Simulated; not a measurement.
# Mo2Ni2O8, PBE with spin-orbit coupling: a self-consistent calculation at fixed positions

Program: an electronic-structure code (development build), plane waves with its own PAW datasets. The cell is a known structure type with other elements put in, at an estimated volume. It was generated, and needn't be a real material.

## Input

Lengths are in Å, energies in eV and positions fractional. Keys for the starting density, mixing and convergence are left out.

```yaml
crystal:
  lattice:
    - [4.676173, 0.0, 0.0]
    - [0.0, 5.70618, 0.0]
    - [-0.044857, 0.0, 4.932973]
  atoms:
    - { symbol: Mo, position: [0.0, 0.185, 0.25] }
    - { symbol: Mo, position: [0.0, 0.815, 0.75] }
    - { symbol: Ni, position: [0.5, 0.67338, 0.25] }
    - { symbol: Ni, position: [0.5, 0.32662, 0.75] }
    - { symbol: O, position: [0.2179, 0.8928, 0.0646] }
    - { symbol: O, position: [0.7821, 0.8928, 0.4354] }
    - { symbol: O, position: [0.7821, 0.1072, 0.9354] }
    - { symbol: O, position: [0.2179, 0.1072, 0.5646] }
    - { symbol: O, position: [0.2551, 0.3772, 0.1021] }
    - { symbol: O, position: [0.7449, 0.3772, 0.3979] }
    - { symbol: O, position: [0.7449, 0.6228, 0.8979] }
    - { symbol: O, position: [0.2551, 0.6228, 0.6021] }
kpoints:
  mp_grid: { grid: [4, 3, 4], shift: [0.5, 0.5, 0.5] }
magnetization:
  noncollinear: true
  spin_orbit: true
scf:
  occupations: { method: cold, width: 0.0142 }
hamiltonian:
  pseudopotentials: { kind: paw_fr }
  xc: pbe
basis:
  ecutwfc: 420
```

## Result

- Free energy: -26131.1583 eV per cell, -2177.5965 eV per atom (its zero depends on the PAW datasets)
- Energy extrapolated to zero smearing: -26131.1583 eV per cell
- Valence electrons: 112
- k-points at the start of the run: 16
- Spin: spinor wavefunctions, with every site's spin moment under 0.01 μB

Electrons near each atom are the smooth valence density's integral over a sphere (radii in Å: Mo 1.40, Ni 1.38, O 0.95). The spheres may overlap, only waves up to 11 Å⁻¹ are summed, and the values aren't ionic charges.

| Atom | Electrons |
|---|---|
| Mo 1 | 13.92 |
| Mo 2 | 13.92 |
| Ni 3 | 17.47 |
| Ni 4 | 17.47 |
| O 5 | 5.72 |
| O 6 | 5.72 |
| O 7 | 5.72 |
| O 8 | 5.72 |
| O 9 | 5.72 |
| O 10 | 5.72 |
| O 11 | 5.72 |
| O 12 | 5.72 |

Long-wave Fourier components of the smooth valence density, as its integral over the cell times exp(-iG·r), in electrons:

| h k l | d, Å | Re | Im |
|---|---|---|---|
| 0 1 0 | 5.706 | -4.57 | 0.00 |
| 1 0 0 | 4.676 | -6.95 | 0.00 |
| 0 1 1 | 3.732 | 6.06 | 0.00 |
| 0 1 -1 | 3.732 | -6.06 | 0.00 |
| 1 1 0 | 3.617 | 23.8 | 0.00 |
| 1 -1 0 | 3.617 | 23.8 | 0.00 |
| 1 1 -1 | 2.927 | 36.0 | 0.00 |
| 1 -1 -1 | 2.927 | -36.0 | 0.00 |
| 1 1 1 | 2.907 | -35.6 | 0.00 |
| 1 -1 1 | 2.907 | 35.6 | 0.00 |
| 0 2 0 | 2.853 | -20.6 | 0.00 |
| 0 2 1 | 2.470 | -13.7 | 0.00 |
| 0 2 -1 | 2.470 | 13.7 | 0.00 |
| 0 0 2 | 2.466 | -21.4 | 0.00 |

A later search on this cell and these settings reached a state 107 meV per atom lower, so the state above isn't the ground state.
